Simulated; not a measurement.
# Ba2Au4S4, PBE: a self-consistent calculation at fixed positions

Program: an electronic-structure code (development build), plane waves with its own PAW datasets. The cell matches entry 4345844 of the Crystallography Open Database, at 1.039 times its volume per atom.

## Input

Lengths are in Å, energies in eV and positions fractional. Keys for the starting density, mixing and convergence are left out.

```yaml
crystal:
  lattice:
    - [0.0, 6.472349, 0.0]
    - [6.472349, 0.0, 0.0]
    - [3.236174, 3.236174, -6.476279]
  atoms:
    - { symbol: Ba, position: [0.375, 0.625, 0.75] }
    - { symbol: Ba, position: [0.625, 0.375, 0.25] }
    - { symbol: Au, position: [0.0, 0.5, 0.5] }
    - { symbol: Au, position: [0.5, 0.0, 0.0] }
    - { symbol: Au, position: [0.0, 0.0, 0.5] }
    - { symbol: Au, position: [0.0, 0.0, 0.0] }
    - { symbol: S, position: [0.1303, 0.3803, 0.2394] }
    - { symbol: S, position: [0.3803, 0.1303, 0.7394] }
    - { symbol: S, position: [0.8697, 0.6197, 0.7606] }
    - { symbol: S, position: [0.6197, 0.8697, 0.2606] }
kpoints:
  mp_grid: { grid: [3, 3, 3], shift: [0.0, 0.0, 0.5] }
magnetization:
  spin_polarized: false
scf:
  occupations: { method: fermi_dirac }
  lower_state_search: "off"
hamiltonian:
  pseudopotentials: { kind: paw }
  xc: pbe
basis:
  ecutwfc: 420
```

## Result

- Free energy: -68114.2848 eV per cell, -6811.4285 eV per atom (its zero depends on the PAW datasets)
- Energy extrapolated to zero smearing: -68114.2847 eV per cell
- Valence electrons: 120
- k-points at the start of the run: 6
- Spin: not polarised

Electrons near each atom are the smooth valence density's integral over a sphere (radii in Å: Ba 1.40, Au 1.40, S 1.32). The spheres may overlap, only waves up to 11 Å⁻¹ are summed, and the values aren't ionic charges.

| Atom | Electrons |
|---|---|
| Ba 1 | 7.33 |
| Ba 2 | 7.33 |
| Au 3 | 17.89 |
| Au 4 | 17.89 |
| Au 5 | 17.89 |
| Au 6 | 17.89 |
| S 7 | 5.47 |
| S 8 | 5.47 |
| S 9 | 5.47 |
| S 10 | 5.47 |

Long-wave Fourier components of the smooth valence density, as its integral over the cell times exp(-iG·r), in electrons:

| h k l | d, Å | Re | Im |
|---|---|---|---|
| 0 1 0 | 5.790 | 22.6 | 0.00 |
| 0 1 1 | 5.790 | 22.6 | 0.00 |
| 1 0 0 | 5.790 | 22.6 | 0.00 |
| 1 0 1 | 5.790 | -22.6 | 0.00 |
| 1 1 0 | 3.738 | -4.60 | 0.00 |
| 1 1 2 | 3.738 | 4.60 | 0.00 |
| 1 -1 1 | 3.738 | 4.60 | 0.00 |
| 1 -1 -1 | 3.738 | -4.60 | 0.00 |
| 0 1 2 | 3.592 | 32.1 | 0.00 |
| 0 1 -1 | 3.592 | 32.1 | 0.00 |
| 1 0 2 | 3.592 | 32.1 | 0.00 |
| 1 0 -1 | 3.592 | -32.1 | 0.00 |
| 0 0 2 | 3.238 | 30.1 | 0.00 |
| 0 2 1 | 3.236 | 19.5 | 0.00 |

This state isn't known to be the ground state.
